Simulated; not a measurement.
# Cu4Bi8S16K4, a composed functional: a self-consistent calculation at fixed positions

Program: an electronic-structure code (development build), plane waves with its own PAW datasets. The cell is strained, with displaced atoms. It was generated, and needn't be a real material.

## Input

Lengths are in Å, energies in eV and positions fractional. Keys for the starting density, mixing and convergence are left out.

```yaml
crystal:
  lattice:
    - [8.27668, -0.076436, -0.070487]
    - [2.134507, -6.911117, 0.104451]
    - [0.124782, 0.252816, -13.775357]
  atoms:
    - { symbol: Cu, position: [0.067599, 0.709625, 0.52265] }
    - { symbol: Cu, position: [0.589725, 0.707162, 0.502848] }
    - { symbol: Cu, position: [0.466192, 0.283769, 0.020978] }
    - { symbol: Cu, position: [0.943624, 0.299058, 0.029072] }
    - { symbol: Bi, position: [0.184449, 0.183357, 0.804024] }
    - { symbol: Bi, position: [0.734208, 0.245809, 0.801531] }
    - { symbol: Bi, position: [0.306436, 0.768563, 0.331478] }
    - { symbol: Bi, position: [0.800439, 0.771117, 0.318598] }
    - { symbol: S, position: [0.136656, 0.478926, 0.367943] }
    - { symbol: S, position: [0.665454, 0.489929, 0.372557] }
    - { symbol: S, position: [0.397736, 0.498517, 0.864397] }
    - { symbol: S, position: [0.87817, 0.531039, 0.876852] }
    - { symbol: S, position: [0.146733, 0.468002, 0.630901] }
    - { symbol: S, position: [0.599985, 0.443951, 0.635788] }
    - { symbol: S, position: [0.371618, 0.529569, 0.128215] }
    - { symbol: S, position: [0.905871, 0.507757, 0.129243] }
    - { symbol: Bi, position: [0.285586, 0.712221, 0.72148] }
    - { symbol: Bi, position: [0.821986, 0.70358, 0.698209] }
    - { symbol: Bi, position: [0.175623, 0.302867, 0.218376] }
    - { symbol: Bi, position: [0.670712, 0.264019, 0.213815] }
    - { symbol: S, position: [0.056522, 0.942497, 0.784027] }
    - { symbol: S, position: [0.509397, 0.00427, 0.770316] }
    - { symbol: S, position: [0.460678, 0.062887, 0.282738] }
    - { symbol: S, position: [0.966152, 0.053284, 0.267185] }
    - { symbol: K, position: [0.066504, 0.77281, 0.985429] }
    - { symbol: K, position: [0.563807, 0.843001, 0.963701] }
    - { symbol: K, position: [0.439005, 0.261657, 0.478908] }
    - { symbol: K, position: [0.931636, 0.251647, 0.486335] }
    - { symbol: S, position: [0.205625, 0.116865, 0.997516] }
    - { symbol: S, position: [0.723716, 0.167202, 0.003632] }
    - { symbol: S, position: [0.288926, 0.84018, 0.478045] }
    - { symbol: S, position: [0.788166, 0.869798, 0.492333] }
kpoints:
  mp_grid: { grid: [3, 3, 2], shift: [0.5, 0.0, 0.5] }
magnetization:
  spin_polarized: false
scf:
  occupations: { method: fermi_dirac }
  lower_state_search: "off"
hamiltonian:
  pseudopotentials: { kind: paw }
  xc: { exchange: r2scan, correlation: pbe }
basis:
  ecutwfc: 500
```

## Result

- Free energy: -146472.8646 eV per cell, -4577.2770 eV per atom (its zero depends on the PAW datasets)
- Energy extrapolated to zero smearing: -146472.8038 eV per cell
- Valence electrons: 328
- k-points at the start of the run: 9
- Spin: not polarised

Electrons near each atom are the smooth valence density's integral over a sphere (radii in Å: Cu 1.40, Bi 1.40, S 1.32, K 1.40). The spheres may overlap, only waves up to 11 Å⁻¹ are summed, and the values aren't ionic charges.

| Atom | Electrons |
|---|---|
| Cu 1 | 18.63 |
| Cu 2 | 18.56 |
| Cu 3 | 18.80 |
| Cu 4 | 19.12 |
| Bi 5 | 12.79 |
| Bi 6 | 12.54 |
| Bi 7 | 12.98 |
| Bi 8 | 12.63 |
| S 9 | 5.50 |
| S 10 | 5.44 |
| S 11 | 5.30 |
| S 12 | 5.26 |
| S 13 | 5.37 |
| S 14 | 5.25 |
| S 15 | 5.32 |
| S 16 | 5.63 |
| Bi 17 | 12.90 |
| Bi 18 | 12.55 |
| Bi 19 | 12.78 |
| Bi 20 | 12.60 |
| S 21 | 5.78 |
| S 22 | 5.30 |
| S 23 | 5.36 |
| S 24 | 5.34 |
| K 25 | 7.85 |
| K 26 | 7.89 |
| K 27 | 7.87 |
| K 28 | 7.86 |
| S 29 | 5.38 |
| S 30 | 5.57 |
| S 31 | 5.85 |
| S 32 | 5.49 |

Long-wave Fourier components of the smooth valence density, as its integral over the cell times exp(-iG·r), in electrons:

| h k l | d, Å | Re | Im |
|---|---|---|---|
| 0 0 1 | 13.767 | -4.56 | -1.75 |
| 1 0 0 | 7.883 | 6.41 | 2.35 |
| 1 0 1 | 6.924 | 3.72 | 3.63 |
| 0 1 0 | 6.888 | -25.6 | -4.10 |
| 0 0 2 | 6.883 | 16.2 | 13.5 |
| 1 0 -1 | 6.761 | -2.28 | -4.89 |
| 0 1 -1 | 6.251 | 23.9 | -82.7 |
| 1 1 0 | 6.207 | 2.31 | 2.23 |
| 0 1 1 | 6.072 | -10.2 | -76.6 |
| 1 1 -1 | 5.682 | 0.34 | -8.33 |
| 1 1 1 | 5.635 | 6.66 | 3.55 |
| 1 0 2 | 5.258 | -1.39 | -0.60 |
| 1 0 -2 | 5.115 | -4.75 | 14.3 |
| 0 1 -2 | 4.960 | -0.37 | -15.8 |

This state isn't known to be the ground state.
